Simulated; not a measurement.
# Zr2Br8, PBE: a self-consistent calculation at fixed positions

Program: an electronic-structure code (development build), plane waves with its own PAW datasets. The cell is a known structure type with other elements put in, then strained and with its atoms displaced. It was generated, and needn't be a real material.

## Input

Lengths are in Å, energies in eV and positions fractional. Keys for the starting density, mixing and convergence are left out.

```yaml
crystal:
  lattice:
    - [6.678839, 0.00595, 0.044345]
    - [0.006938, 7.614085, 0.069023]
    - [-2.095098, 0.05293, 6.113878]
  atoms:
    - { symbol: Zr, position: [0.500213, 0.334838, 0.253653] }
    - { symbol: Zr, position: [0.500721, 0.655842, 0.755566] }
    - { symbol: Br, position: [0.277663, 0.606726, 0.009717] }
    - { symbol: Br, position: [0.734234, 0.602705, 0.499597] }
    - { symbol: Br, position: [0.727987, 0.391906, 0.005092] }
    - { symbol: Br, position: [0.269722, 0.3944, 0.503441] }
    - { symbol: Br, position: [0.242149, 0.141834, 0.017221] }
    - { symbol: Br, position: [0.758504, 0.142453, 0.473822] }
    - { symbol: Br, position: [0.754975, 0.858045, 0.975597] }
    - { symbol: Br, position: [0.243913, 0.857688, 0.514532] }
kpoints:
  mp_grid: { grid: [3, 3, 3], shift: [0.5, 0.5, 0.5] }
magnetization:
  spin_polarized: false
scf:
  occupations: { method: fermi_dirac }
  lower_state_search: "off"
hamiltonian:
  pseudopotentials: { kind: paw }
  xc: pbe
basis:
  ecutwfc: 420
```

## Result

- Free energy: -30646.5393 eV per cell, -3064.6539 eV per atom (its zero depends on the PAW datasets)
- Energy extrapolated to zero smearing: -30646.5393 eV per cell
- Valence electrons: 80
- k-points at the start of the run: 14
- Spin: not polarised

Electrons near each atom are the smooth valence density's integral over a sphere (radii in Å: Zr 1.40, Br 1.40). The spheres may overlap, only waves up to 11 Å⁻¹ are summed, and the values aren't ionic charges.

| Atom | Electrons |
|---|---|
| Zr 1 | 10.20 |
| Zr 2 | 10.12 |
| Br 3 | 6.18 |
| Br 4 | 6.14 |
| Br 5 | 6.18 |
| Br 6 | 6.16 |
| Br 7 | 6.14 |
| Br 8 | 6.19 |
| Br 9 | 6.14 |
| Br 10 | 6.13 |

Long-wave Fourier components of the smooth valence density, as its integral over the cell times exp(-iG·r), in electrons:

| h k l | d, Å | Re | Im |
|---|---|---|---|
| 0 1 0 | 7.613 | -14.9 | -0.43 |
| 1 0 0 | 6.332 | -21.7 | 0.09 |
| 0 0 1 | 6.127 | 0.09 | -0.58 |
| 1 0 -1 | 5.331 | -0.56 | 0.00 |
| 1 1 0 | 4.886 | 11.9 | 0.01 |
| 1 -1 0 | 4.851 | 11.7 | -0.25 |
| 0 1 1 | 4.816 | -16.3 | 0.16 |
| 0 1 -1 | 4.732 | 16.3 | 0.58 |
| 1 -1 -1 | 4.386 | 17.1 | -0.44 |
| 1 1 -1 | 4.348 | -16.3 | -0.04 |
| 1 0 1 | 3.836 | -0.55 | 0.08 |
| 0 2 0 | 3.807 | -6.08 | -0.29 |
| 1 1 1 | 3.447 | 9.10 | -0.75 |
| 1 -1 1 | 3.404 | -8.45 | 1.41 |

This state isn't known to be the ground state.
